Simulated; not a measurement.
# Sn4Sb4, a composed functional: a self-consistent calculation at fixed positions

Program: an electronic-structure code (development build), plane waves with its own PAW datasets. The cell matches entry 9013158 of the Crystallography Open Database, at 0.977 times its volume per atom.

## Input

Lengths are in Å, energies in eV and positions fractional. Keys for the starting density, mixing and convergence are left out.

```yaml
crystal:
  lattice:
    - [6.07601422, 0.0, 0.0]
    - [0.06575073, 6.07565704, 0.0]
    - [0.06575073, 0.06503637, 6.07530978]
  atoms:
    - { symbol: Sn, position: [0.0, 0.0, 0.0] }
    - { symbol: Sn, position: [0.5, 0.5, 0.0] }
    - { symbol: Sn, position: [0.0, 0.5, 0.5] }
    - { symbol: Sn, position: [0.5, 0.0, 0.5] }
    - { symbol: Sb, position: [0.5, 0.5, 0.5] }
    - { symbol: Sb, position: [0.0, 0.0, 0.5] }
    - { symbol: Sb, position: [0.5, 0.0, 0.0] }
    - { symbol: Sb, position: [0.0, 0.5, 0.0] }
kpoints:
  mp_grid: { grid: [3, 3, 3], shift: [0.5, 0.5, 0.5] }
magnetization:
  spin_polarized: false
scf:
  occupations: { method: fermi_dirac }
  lower_state_search: "off"
hamiltonian:
  pseudopotentials: { kind: paw }
  xc: { exchange: { rpbe: 0.77, slater: 0.23 }, correlation: lda }
basis:
  ecutwfc: 420
```

## Result

- Free energy: -50171.2079 eV per cell, -6271.4010 eV per atom (its zero depends on the PAW datasets)
- Energy extrapolated to zero smearing: -50171.1464 eV per cell
- Valence electrons: 116
- k-points at the start of the run: 6
- Spin: not polarised

Electrons near each atom are the smooth valence density's integral over a sphere (radii in Å: Sn 1.40, Sb 1.40). The spheres may overlap, only waves up to 11 Å⁻¹ are summed, and the values aren't ionic charges.

| Atom | Electrons |
|---|---|
| Sn 1 | 12.21 |
| Sn 2 | 12.21 |
| Sn 3 | 12.21 |
| Sn 4 | 12.21 |
| Sb 5 | 13.16 |
| Sb 6 | 13.16 |
| Sb 7 | 13.16 |
| Sb 8 | 13.16 |

Long-wave Fourier components of the smooth valence density, as its integral over the cell times exp(-iG·r), in electrons:

| h k l | d, Å | Re | Im |
|---|---|---|---|
| 1 1 1 | 3.546 | -3.33 | 0.00 |
| 1 -1 1 | 3.495 | -3.30 | 0.00 |
| 1 -1 -1 | 3.495 | -3.30 | 0.00 |
| 1 1 -1 | 3.495 | -3.30 | 0.00 |
| 0 2 0 | 3.038 | 68.9 | 0.00 |
| 2 0 0 | 3.038 | 68.9 | 0.00 |
| 0 0 2 | 3.038 | 68.9 | 0.00 |
| 0 2 2 | 2.159 | 48.6 | 0.00 |
| 2 0 2 | 2.159 | 48.6 | 0.00 |
| 2 2 0 | 2.159 | 48.6 | 0.00 |
| 2 -2 0 | 2.136 | 47.9 | 0.00 |
| 2 0 -2 | 2.136 | 47.9 | 0.00 |
| 0 2 -2 | 2.136 | 47.9 | 0.00 |

This state isn't known to be the ground state.
